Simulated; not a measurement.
# Zr2S2, a composed functional: a self-consistent calculation at fixed positions

Program: an electronic-structure code (development build), plane waves with its own PAW datasets. The cell is disordered. It was generated, and needn't be a real material.

## Input

Lengths are in Å, energies in eV and positions fractional. Keys for the starting density, mixing and convergence are left out.

```yaml
crystal:
  lattice:
    - [4.789344, -0.561487, -0.102308]
    - [0.394357, 4.68761, -0.535099]
    - [-0.362304, 0.079427, 4.028177]
  atoms:
    - { symbol: Zr, position: [0.629972, 0.696001, 0.895187] }
    - { symbol: Zr, position: [0.831708, 0.232383, 0.396408] }
    - { symbol: S, position: [0.32869, 0.175628, 0.799541] }
    - { symbol: S, position: [0.172482, 0.805297, 0.220496] }
kpoints:
  mp_grid: { grid: [4, 4, 5], shift: [0.0, 0.0, 0.0] }
magnetization:
  spin_polarized: false
scf:
  occupations: { method: fermi_dirac }
  lower_state_search: "off"
hamiltonian:
  pseudopotentials: { kind: paw }
  xc: { exchange: { slater: 0.28, rpw86: 0.72 }, correlation: pbe }
basis:
  ecutwfc: 420
```

## Result

- Free energy: -10138.2676 eV per cell, -2534.5669 eV per atom (its zero depends on the PAW datasets)
- Energy extrapolated to zero smearing: -10138.1907 eV per cell
- Valence electrons: 36
- k-points at the start of the run: 42
- Spin: not polarised

Electrons near each atom are the smooth valence density's integral over a sphere (radii in Å: Zr 1.40, S 1.32). The spheres may overlap, only waves up to 11 Å⁻¹ are summed, and the values aren't ionic charges.

| Atom | Electrons |
|---|---|
| Zr 1 | 9.92 |
| Zr 2 | 9.85 |
| S 3 | 5.25 |
| S 4 | 5.25 |

Long-wave Fourier components of the smooth valence density, as its integral over the cell times exp(-iG·r), in electrons:

| h k l | d, Å | Re | Im |
|---|---|---|---|
| 1 0 0 | 4.788 | -1.72 | 6.28 |
| 0 1 0 | 4.706 | 1.44 | -0.17 |
| 0 0 1 | 3.998 | 1.86 | -0.10 |
| 1 -1 0 | 3.429 | 0.42 | 1.64 |
| 1 1 0 | 3.288 | 2.97 | -7.74 |
| 1 0 -1 | 3.260 | -6.61 | 5.29 |
| 0 1 -1 | 3.217 | 0.53 | 10.9 |
| 1 0 1 | 2.907 | -5.00 | -8.01 |
| 0 1 1 | 2.901 | -3.62 | 7.06 |
| 1 1 -1 | 2.754 | -7.98 | 6.76 |
| 1 -1 -1 | 2.612 | 6.08 | -8.85 |
| 1 -1 1 | 2.594 | 7.41 | 5.95 |
| 2 0 0 | 2.394 | -4.26 | -0.60 |
| 1 1 1 | 2.368 | -3.35 | -8.06 |

This state isn't known to be the ground state.
